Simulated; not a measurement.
# Mn2F4, r2SCAN: a self-consistent calculation at fixed positions

Program: an electronic-structure code (development build), plane waves with its own PAW datasets. The cell is a known structure type with other elements put in, at an estimated volume. It was generated, and needn't be a real material.

## Input

Lengths are in Å, energies in eV and positions fractional. Keys for the starting density, mixing and convergence are left out.

```yaml
crystal:
  lattice:
    - [5.03998295, 0.0, 0.0]
    - [0.0, 5.03998295, 0.0]
    - [0.0, 0.0, 3.31304124]
  atoms:
    - { symbol: Mn, position: [0.0, 0.0, 0.0], spin: 5.0 }
    - { symbol: Mn, position: [0.5, 0.5, 0.5], spin: -5.0 }
    - { symbol: F, position: [0.304, 0.304, 0.0] }
    - { symbol: F, position: [0.696, 0.696, 0.0] }
    - { symbol: F, position: [0.804, 0.196, 0.5] }
    - { symbol: F, position: [0.196, 0.804, 0.5] }
kpoints:
  mp_grid: { grid: [4, 4, 5], shift: [0.0, 0.0, 0.5] }
magnetization:
  spin_polarized: true
scf:
  occupations: { method: fermi_dirac, width: 0.0165 }
hamiltonian:
  pseudopotentials: { kind: paw }
  xc: r2scan
basis:
  ecutwfc: 500
```

## Result

- Free energy: -11052.6524 eV per cell, -1842.1087 eV per atom (its zero depends on the PAW datasets)
- Energy extrapolated to zero smearing: -11052.6524 eV per cell
- Valence electrons: 58
- k-points at the start of the run: 21
- Spin: collinear
- Total spin moment of the cell: about 0.0 μB

Electrons near each atom are the smooth valence density's integral over a sphere (radii in Å: Mn 1.40, F 0.96). The spheres may overlap, only waves up to 11 Å⁻¹ are summed, and the values aren't ionic charges. The spin moments are the program's own, from other spheres that don't overlap.

| Atom | Electrons | Spin moment, μB |
|---|---|---|
| Mn 1 | 13.90 | 4.30 |
| Mn 2 | 13.90 | -4.30 |
| F 3 | 6.74 | -0.03 |
| F 4 | 6.74 | -0.03 |
| F 5 | 6.74 | 0.03 |
| F 6 | 6.74 | 0.03 |

Long-wave Fourier components of the smooth valence density, as its integral over the cell times exp(-iG·r), in electrons:

| h k l | d, Å | Re | Im |
|---|---|---|---|
| 1 1 0 | 3.564 | 25.0 | 0.00 |
| 1 -1 0 | 3.564 | 25.0 | 0.00 |
| 0 1 1 | 2.768 | 12.7 | 0.00 |
| 0 1 -1 | 2.768 | 12.7 | 0.00 |
| 1 0 1 | 2.768 | 12.7 | 0.00 |
| 1 0 -1 | 2.768 | 12.7 | 0.00 |
| 0 2 0 | 2.520 | 3.20 | 0.00 |
| 2 0 0 | 2.520 | 3.20 | 0.00 |
| 1 1 1 | 2.426 | -17.1 | 0.00 |
| 1 1 -1 | 2.426 | -17.1 | 0.00 |
| 1 -1 1 | 2.426 | 17.1 | 0.00 |
| 1 -1 -1 | 2.426 | 17.1 | 0.00 |
| 1 2 0 | 2.254 | 10.7 | 0.00 |
| 1 -2 0 | 2.254 | -10.7 | 0.00 |

This state isn't known to be the ground state.
